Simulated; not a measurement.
# CaMg2, r2SCAN: a self-consistent calculation at fixed positions

Program: an electronic-structure code (development build), plane waves with its own PAW datasets. The cell is a known structure type with other elements put in, at an estimated volume. It was generated, and needn't be a real material.

## Input

Lengths are in Å, energies in eV and positions fractional. Keys for the starting density, mixing and convergence are left out.

```yaml
crystal:
  lattice:
    - [1.802695, 3.122356, 0.0]
    - [-1.802695, 3.122356, 0.0]
    - [0.0, 0.0, 5.601231]
  atoms:
    - { symbol: Ca, position: [0.0, 0.0, 0.0] }
    - { symbol: Mg, position: [0.33333, 0.33334, 0.25] }
    - { symbol: Mg, position: [0.66667, 0.66666, 0.75] }
kpoints:
  mp_grid: { grid: [6, 6, 3], shift: [0.0, 0.0, 0.5] }
magnetization:
  spin_polarized: false
scf:
  occupations: { method: fermi_dirac }
  lower_state_search: "off"
hamiltonian:
  pseudopotentials: { kind: paw }
  xc: r2scan
basis:
  ecutwfc: 500
```

## Result

- Free energy: -5668.9227 eV per cell, -1889.6409 eV per atom (its zero depends on the PAW datasets)
- Energy extrapolated to zero smearing: -5668.8729 eV per cell
- Valence electrons: 30
- k-points at the start of the run: 17
- Spin: not polarised

Electrons near each atom are the smooth valence density's integral over a sphere (radii in Å: Ca 1.40, Mg 1.40). The spheres may overlap, only waves up to 11 Å⁻¹ are summed, and the values aren't ionic charges.

| Atom | Electrons |
|---|---|
| Ca 1 | 9.04 |
| Mg 2 | 9.09 |
| Mg 3 | 9.09 |

Long-wave Fourier components of the smooth valence density, as its integral over the cell times exp(-iG·r), in electrons:

| h k l | d, Å | Re | Im |
|---|---|---|---|
| 0 0 1 | 5.601 | 8.26 | 0.00 |
| 1 1 0 | 3.122 | -1.50 | 0.00 |
| 0 1 0 | 3.122 | -1.50 | 0.00 |
| 1 0 0 | 3.122 | -1.50 | 0.00 |
| 0 0 2 | 2.801 | -8.21 | 0.00 |
| 0 1 1 | 2.727 | -6.53 | 0.00 |
| 0 1 -1 | 2.727 | 16.7 | 0.00 |
| 1 0 1 | 2.727 | -6.53 | 0.00 |
| 1 0 -1 | 2.727 | 16.7 | 0.00 |
| 1 1 1 | 2.727 | 16.7 | 0.00 |
| 1 1 -1 | 2.727 | -6.53 | 0.00 |
| 1 1 2 | 2.085 | 9.80 | 0.00 |
| 1 1 -2 | 2.085 | 9.75 | 0.00 |
| 0 1 2 | 2.085 | 9.75 | 0.00 |

This state isn't known to be the ground state.
